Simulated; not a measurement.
# ErAl3PdNi, a composed functional: a self-consistent calculation at fixed positions

Program: an electronic-structure code (development build), plane waves with its own PAW datasets. The cell is a crystal's, with a point defect. It was generated, and needn't be a real material.

## Input

Lengths are in Å, energies in eV and positions fractional. Keys for the starting density, mixing and convergence are left out.

```yaml
crystal:
  lattice:
    - [5.364472, 0.025629, -0.010401]
    - [-2.660041, 4.627811, 0.019945]
    - [-0.008072, 0.013213, 4.144284]
  atoms:
    - { symbol: Er, position: [0.987913, 0.984444, 0.003893], spin: 3.0 }
    - { symbol: Al, position: [0.458483, 0.991081, 0.480432] }
    - { symbol: Al, position: [0.512704, 0.516803, 0.525886] }
    - { symbol: Al, position: [0.968249, 0.465163, 0.510149] }
    - { symbol: Pd, position: [0.332856, 0.666141, 0.97664], spin: 1.0 }
    - { symbol: Ni, position: [0.662626, 0.372917, 0.996512], spin: 2.0 }
kpoints:
  mp_grid: { grid: [4, 4, 4], shift: [0.5, 0.5, 0.5] }
magnetization:
  spin_polarized: true
scf:
  occupations: { method: fermi_dirac }
hamiltonian:
  pseudopotentials: { kind: paw }
  xc:
    exchange: { pbe: { weight: 1.0, kappa: 1.013, mu: 0.2355 } }
    correlation: { pbe: 1.0 }
basis:
  ecutwfc: 420
```

## Result

- Free energy: -26577.0902 eV per cell, -4429.5150 eV per atom (its zero depends on the PAW datasets)
- Energy extrapolated to zero smearing: -26576.9937 eV per cell
- Valence electrons: 67
- k-points at the start of the run: 32
- Spin: collinear
- Total spin moment of the cell: about 2.6 μB

Electrons near each atom are the smooth valence density's integral over a sphere (radii in Å: Er 1.40, Al 1.40, Pd 1.40, Ni 1.38). The spheres may overlap, only waves up to 11 Å⁻¹ are summed, and the values aren't ionic charges. The spin moments are the program's own, from other spheres that don't overlap.

| Atom | Electrons | Spin moment, μB |
|---|---|---|
| Er 1 | 19.88 | 2.61 |
| Al 2 | 2.28 | 0.00 |
| Al 3 | 2.44 | 0.00 |
| Al 4 | 2.30 | 0.00 |
| Pd 5 | 17.51 | 0.00 |
| Ni 6 | 17.72 | 0.00 |

Long-wave Fourier components of the smooth valence density, as its integral over the cell times exp(-iG·r), in electrons:

| h k l | d, Å | Re | Im |
|---|---|---|---|
| 1 0 0 | 4.664 | 0.66 | 2.08 |
| 0 1 0 | 4.640 | -2.24 | 3.12 |
| 1 -1 0 | 4.625 | 5.08 | -3.20 |
| 0 0 1 | 4.144 | 42.8 | 2.16 |
| 0 1 1 | 3.101 | -1.64 | 0.12 |
| 1 0 -1 | 3.098 | 0.91 | 4.05 |
| 1 0 1 | 3.098 | 3.42 | 1.25 |
| 1 -1 -1 | 3.097 | 7.25 | -2.21 |
| 0 1 -1 | 3.081 | 0.88 | 3.46 |
| 1 -1 1 | 3.076 | 4.70 | -4.59 |
| 1 1 0 | 2.691 | 36.0 | -0.77 |
| 2 -1 0 | 2.682 | 35.8 | 4.61 |
| 1 -2 0 | 2.669 | 34.5 | 4.69 |
| 2 0 0 | 2.332 | 1.88 | -0.81 |

This state isn't known to be the ground state. An open f shell has many self-consistent states, and a run often ends in a higher one.
